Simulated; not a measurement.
# Rh3La3Sn3, r2SCAN: a self-consistent calculation at fixed positions

Program: an electronic-structure code (development build), plane waves with its own PAW datasets. The cell is a known structure type with other elements put in, then strained and with its atoms displaced. It was generated, and needn't be a real material.

## Input

Lengths are in Å, energies in eV and positions fractional. Keys for the starting density, mixing and convergence are left out.

```yaml
crystal:
  lattice:
    - [7.719478, 0.041107, -0.05238]
    - [-3.82414, 6.679924, -0.028328]
    - [-0.027039, -0.032497, 3.998482]
  atoms:
    - { symbol: Rh, position: [0.296695, 0.633689, 0.935971] }
    - { symbol: Rh, position: [0.670397, 0.335787, 0.953924] }
    - { symbol: La, position: [0.406385, 0.002019, 0.456527] }
    - { symbol: La, position: [0.555237, 0.560926, 0.527783] }
    - { symbol: La, position: [0.984703, 0.401032, 0.504026] }
    - { symbol: Sn, position: [0.745852, 0.018945, 0.977079] }
    - { symbol: Sn, position: [0.24501, 0.264416, 0.00246] }
    - { symbol: Sn, position: [0.990891, 0.761121, 0.039336] }
    - { symbol: Rh, position: [0.994747, 0.020187, 0.504431] }
kpoints:
  mp_grid: { grid: [3, 3, 5], shift: [0.5, 0.0, 0.0] }
magnetization:
  spin_polarized: false
scf:
  occupations: { method: cold, width: 0.0119 }
  lower_state_search: "off"
hamiltonian:
  pseudopotentials: { kind: paw }
  xc: r2scan
basis:
  ecutwfc: 500
```

## Result

- Free energy: -56163.2074 eV per cell, -6240.3564 eV per atom (its zero depends on the PAW datasets)
- Energy extrapolated to zero smearing: -56163.2074 eV per cell
- Valence electrons: 126
- k-points at the start of the run: 23
- Spin: not polarised

Electrons near each atom are the smooth valence density's integral over a sphere (radii in Å: Rh 1.40, La 1.40, Sn 1.40). The spheres may overlap, only waves up to 11 Å⁻¹ are summed, and the values aren't ionic charges.

| Atom | Electrons |
|---|---|
| Rh 1 | 16.36 |
| Rh 2 | 16.36 |
| La 3 | 8.24 |
| La 4 | 8.30 |
| La 5 | 8.38 |
| Sn 6 | 12.38 |
| Sn 7 | 12.46 |
| Sn 8 | 12.32 |
| Rh 9 | 16.35 |

Long-wave Fourier components of the smooth valence density, as its integral over the cell times exp(-iG·r), in electrons:

| h k l | d, Å | Re | Im |
|---|---|---|---|
| 1 0 0 | 6.719 | 9.19 | -1.06 |
| 0 1 0 | 6.699 | 2.58 | -7.10 |
| 1 -1 0 | 6.658 | 5.38 | 3.58 |
| 0 0 1 | 3.998 | 23.8 | 7.70 |
| 1 1 0 | 3.884 | 23.6 | 13.3 |
| 2 -1 0 | 3.859 | 22.8 | -6.42 |
| 1 -2 0 | 3.848 | 15.8 | 7.71 |
| 1 0 -1 | 3.466 | -7.42 | 4.59 |
| 0 1 -1 | 3.458 | -14.1 | 5.39 |
| 1 -1 -1 | 3.433 | -5.76 | 1.51 |
| 1 -1 1 | 3.422 | -16.6 | -3.76 |
| 0 1 1 | 3.409 | -11.1 | -5.94 |
| 1 0 1 | 3.406 | -9.15 | -4.45 |
| 2 0 0 | 3.359 | -3.24 | -0.37 |

This state isn't known to be the ground state.
